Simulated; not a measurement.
# Rh3LuB, PBEsol with spin-orbit coupling: a self-consistent calculation at fixed positions

Program: an electronic-structure code (development build), plane waves with its own PAW datasets. The cell is strained, with displaced atoms. It was generated, and needn't be a real material.

## Input

Lengths are in Å, energies in eV and positions fractional. Keys for the starting density, mixing and convergence are left out.

```yaml
crystal:
  lattice:
    - [3.906248, 0.125362, 0.018505]
    - [0.125362, 4.125427, -0.011372]
    - [0.018505, -0.011372, 4.124338]
  atoms:
    - { symbol: Rh, position: [0.996886, 0.51045, 0.499377] }
    - { symbol: Rh, position: [0.503568, 0.999947, 0.512297] }
    - { symbol: Rh, position: [0.469598, 0.47719, 0.028211] }
    - { symbol: Lu, position: [0.002261, 0.019879, 0.020871] }
    - { symbol: B, position: [0.507652, 0.525484, 0.4785] }
kpoints:
  mp_grid: { grid: [5, 5, 5], shift: [0.0, 0.0, 0.5] }
magnetization:
  noncollinear: true
  spin_orbit: true
scf:
  occupations: { method: fermi_dirac, width: 0.0137 }
hamiltonian:
  pseudopotentials: { kind: paw_fr }
  xc: pbesol
basis:
  ecutwfc: 420
```

## Result

- Free energy: -33805.5398 eV per cell, -6761.1080 eV per atom (its zero depends on the PAW datasets)
- Energy extrapolated to zero smearing: -33805.5387 eV per cell
- Valence electrons: 79
- k-points at the start of the run: 63
- Spin: spinor wavefunctions, with every site's spin moment under 0.01 μB

Electrons near each atom are the smooth valence density's integral over a sphere (radii in Å: Rh 1.40, Lu 1.40, B 1.15). The spheres may overlap, only waves up to 11 Å⁻¹ are summed, and the values aren't ionic charges.

| Atom | Electrons |
|---|---|
| Rh 1 | 16.82 |
| Rh 2 | 16.67 |
| Rh 3 | 16.74 |
| Lu 4 | 23.19 |
| B 5 | 4.00 |

Long-wave Fourier components of the smooth valence density, as its integral over the cell times exp(-iG·r), in electrons:

| h k l | d, Å | Re | Im |
|---|---|---|---|
| 0 0 1 | 4.124 | 4.61 | -4.29 |
| 0 1 0 | 4.119 | 4.98 | -3.20 |
| 1 0 0 | 3.901 | 5.22 | -2.08 |
| 1 1 0 | 2.925 | 7.01 | 1.48 |
| 0 1 -1 | 2.923 | 8.25 | -5.20 |
| 0 1 1 | 2.906 | 7.21 | -3.79 |
| 1 0 1 | 2.847 | 7.45 | -3.69 |
| 1 0 -1 | 2.821 | 8.18 | -1.60 |
| 1 -1 0 | 2.748 | 7.49 | 1.80 |
| 1 1 1 | 2.389 | 38.6 | -3.73 |
| 1 1 -1 | 2.383 | 38.1 | 4.43 |
| 1 -1 1 | 2.298 | 37.5 | -1.67 |
| 1 -1 -1 | 2.276 | 36.6 | 6.28 |
| 0 0 2 | 2.062 | 33.4 | -6.62 |

This state isn't known to be the ground state.
